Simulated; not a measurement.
# GaBaAg2Se4, r2SCAN: a self-consistent calculation at fixed positions

Program: an electronic-structure code (development build), plane waves with its own PAW datasets. The cell is a known structure type with other elements put in, at an estimated volume. It was generated, and needn't be a real material.

## Input

Lengths are in Å, energies in eV and positions fractional. Keys for the starting density, mixing and convergence are left out.

```yaml
crystal:
  lattice:
    - [-3.585108, 3.689238, 4.192108]
    - [3.585108, -3.689238, 4.192108]
    - [3.585108, 3.689238, -4.192108]
  atoms:
    - { symbol: Ga, position: [0.5, 0.5, 0.0] }
    - { symbol: Ba, position: [0.0, 0.0, 0.0] }
    - { symbol: Ag, position: [0.7092, 0.2092, 0.5] }
    - { symbol: Ag, position: [0.2908, 0.7908, 0.5] }
    - { symbol: Se, position: [0.85125, 0.85325, 0.384] }
    - { symbol: Se, position: [0.46925, 0.46725, 0.616] }
    - { symbol: Se, position: [0.14875, 0.53275, 0.002] }
    - { symbol: Se, position: [0.53075, 0.14675, 0.998] }
kpoints:
  mp_grid: { grid: [3, 4, 4], shift: [0.0, 0.0, 0.5] }
magnetization:
  spin_polarized: false
scf:
  occupations: { method: fermi_dirac, width: 0.0342 }
  lower_state_search: "off"
hamiltonian:
  pseudopotentials: { kind: paw }
  xc: r2scan
basis:
  ecutwfc: 500
```

## Result

- Free energy: -46882.2781 eV per cell, -5860.2848 eV per atom (its zero depends on the PAW datasets)
- Energy extrapolated to zero smearing: -46882.2710 eV per cell
- Valence electrons: 125
- k-points at the start of the run: 24
- Spin: not polarised

Electrons near each atom are the smooth valence density's integral over a sphere (radii in Å: Ga 1.40, Ba 1.40, Ag 1.40, Se 1.40). The spheres may overlap, only waves up to 11 Å⁻¹ are summed, and the values aren't ionic charges.

| Atom | Electrons |
|---|---|
| Ga 1 | 12.22 |
| Ba 2 | 7.28 |
| Ag 3 | 17.91 |
| Ag 4 | 17.91 |
| Se 5 | 15.06 |
| Se 6 | 15.06 |
| Se 7 | 15.06 |
| Se 8 | 15.06 |

Long-wave Fourier components of the smooth valence density, as its integral over the cell times exp(-iG·r), in electrons:

| h k l | d, Å | Re | Im |
|---|---|---|---|
| 0 1 -1 | 5.539 | -23.9 | 0.00 |
| 1 0 0 | 5.539 | -23.9 | 0.00 |
| 0 1 0 | 5.449 | -6.71 | 0.00 |
| 1 0 -1 | 5.449 | -6.71 | 0.00 |
| 0 0 1 | 5.142 | -7.88 | 0.00 |
| 1 -1 0 | 5.142 | -7.88 | 0.00 |
| 1 1 -1 | 4.192 | -32.8 | 0.00 |
| 1 -1 1 | 3.689 | 6.97 | 0.00 |
| 1 -1 -1 | 3.585 | 5.93 | 0.00 |
| 0 2 -1 | 3.249 | 33.9 | -36.1 |
| 1 1 0 | 3.249 | 33.9 | 36.1 |
| 1 1 -2 | 3.249 | 33.9 | 36.1 |
| 2 0 -1 | 3.249 | 33.9 | -36.1 |
| 0 1 -2 | 3.055 | 6.98 | -23.7 |

This state isn't known to be the ground state.
